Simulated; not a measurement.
# O8Rb4Cl2V2, a composed functional: a self-consistent calculation at fixed positions

Program: an electronic-structure code (development build), plane waves with its own PAW datasets. The cell is a known structure type with other elements put in, at an estimated volume. It was generated, and needn't be a real material.

## Input

Lengths are in Å, energies in eV and positions fractional. Keys for the starting density, mixing and convergence are left out.

```yaml
crystal:
  lattice:
    - [6.152788, 0.0, 0.0]
    - [3.076394, -6.122961, 0.0]
    - [0.0, 0.0, -8.302444]
  atoms:
    - { symbol: O, position: [0.1191, 0.2896, 0.7183] }
    - { symbol: O, position: [0.8809, 0.7104, 0.2183] }
    - { symbol: O, position: [0.5913, 0.2896, 0.7183] }
    - { symbol: O, position: [0.4087, 0.7104, 0.2183] }
    - { symbol: Rb, position: [0.395, 0.21, 0.0512] }
    - { symbol: Rb, position: [0.605, 0.79, 0.5512] }
    - { symbol: O, position: [0.366, 0.268, 0.4113] }
    - { symbol: O, position: [0.634, 0.732, 0.9113] }
    - { symbol: Cl, position: [0.8011, 0.3978, 0.8284] }
    - { symbol: Cl, position: [0.1989, 0.6022, 0.3284] }
    - { symbol: O, position: [0.165, 0.67, 0.5764] }
    - { symbol: O, position: [0.835, 0.33, 0.0764] }
    - { symbol: Rb, position: [0.9383, 0.1234, 0.4068] }
    - { symbol: Rb, position: [0.0617, 0.8766, 0.9068] }
    - { symbol: V, position: [0.3095, 0.381, 0.6106] }
    - { symbol: V, position: [0.6905, 0.619, 0.1106] }
kpoints:
  mp_grid: { grid: [4, 3, 2], shift: [0.5, 0.0, 0.5] }
magnetization:
  spin_polarized: false
scf:
  occupations: { method: fermi_dirac }
  lower_state_search: "off"
hamiltonian:
  pseudopotentials: { kind: paw }
  xc:
    exchange: { pbe: { weight: 1.0, kappa: 0.525, mu: 0.126 } }
    correlation: pbe
basis:
  ecutwfc: 420
```

## Result

- Free energy: -25183.3371 eV per cell, -1573.9586 eV per atom (its zero depends on the PAW datasets)
- Energy extrapolated to zero smearing: -25183.1230 eV per cell
- Valence electrons: 124
- k-points at the start of the run: 6
- Spin: not polarised

Electrons near each atom are the smooth valence density's integral over a sphere (radii in Å: O 0.95, Rb 1.40, Cl 1.28, V 1.40). The spheres may overlap, only waves up to 11 Å⁻¹ are summed, and the values aren't ionic charges.

| Atom | Electrons |
|---|---|
| O 1 | 5.59 |
| O 2 | 5.59 |
| O 3 | 5.59 |
| O 4 | 5.59 |
| Rb 5 | 7.44 |
| Rb 6 | 7.44 |
| O 7 | 5.58 |
| O 8 | 5.58 |
| Cl 9 | 6.31 |
| Cl 10 | 6.31 |
| O 11 | 5.60 |
| O 12 | 5.60 |
| Rb 13 | 7.44 |
| Rb 14 | 7.44 |
| V 15 | 13.92 |
| V 16 | 13.92 |

Long-wave Fourier components of the smooth valence density, as its integral over the cell times exp(-iG·r), in electrons:

| h k l | d, Å | Re | Im |
|---|---|---|---|
| 0 1 0 | 6.123 | -24.5 | 0.00 |
| 1 0 0 | 5.498 | -5.61 | 0.00 |
| 1 1 0 | 5.498 | -5.61 | 0.00 |
| 0 1 1 | 4.928 | 16.5 | 8.63 |
| 0 1 -1 | 4.928 | -16.5 | 8.63 |
| 1 0 1 | 4.584 | 5.36 | 23.7 |
| 1 0 -1 | 4.584 | -5.36 | 23.7 |
| 1 1 1 | 4.584 | -5.36 | -23.7 |
| 1 1 -1 | 4.584 | 5.36 | -23.7 |
| 0 0 2 | 4.151 | 3.20 | -15.1 |
| 0 1 2 | 3.436 | 7.19 | 17.4 |
| 0 1 -2 | 3.436 | 7.19 | -17.4 |
| 1 2 0 | 3.401 | 17.0 | 0.00 |
| 1 -1 0 | 3.401 | 17.0 | 0.00 |

This state isn't known to be the ground state.
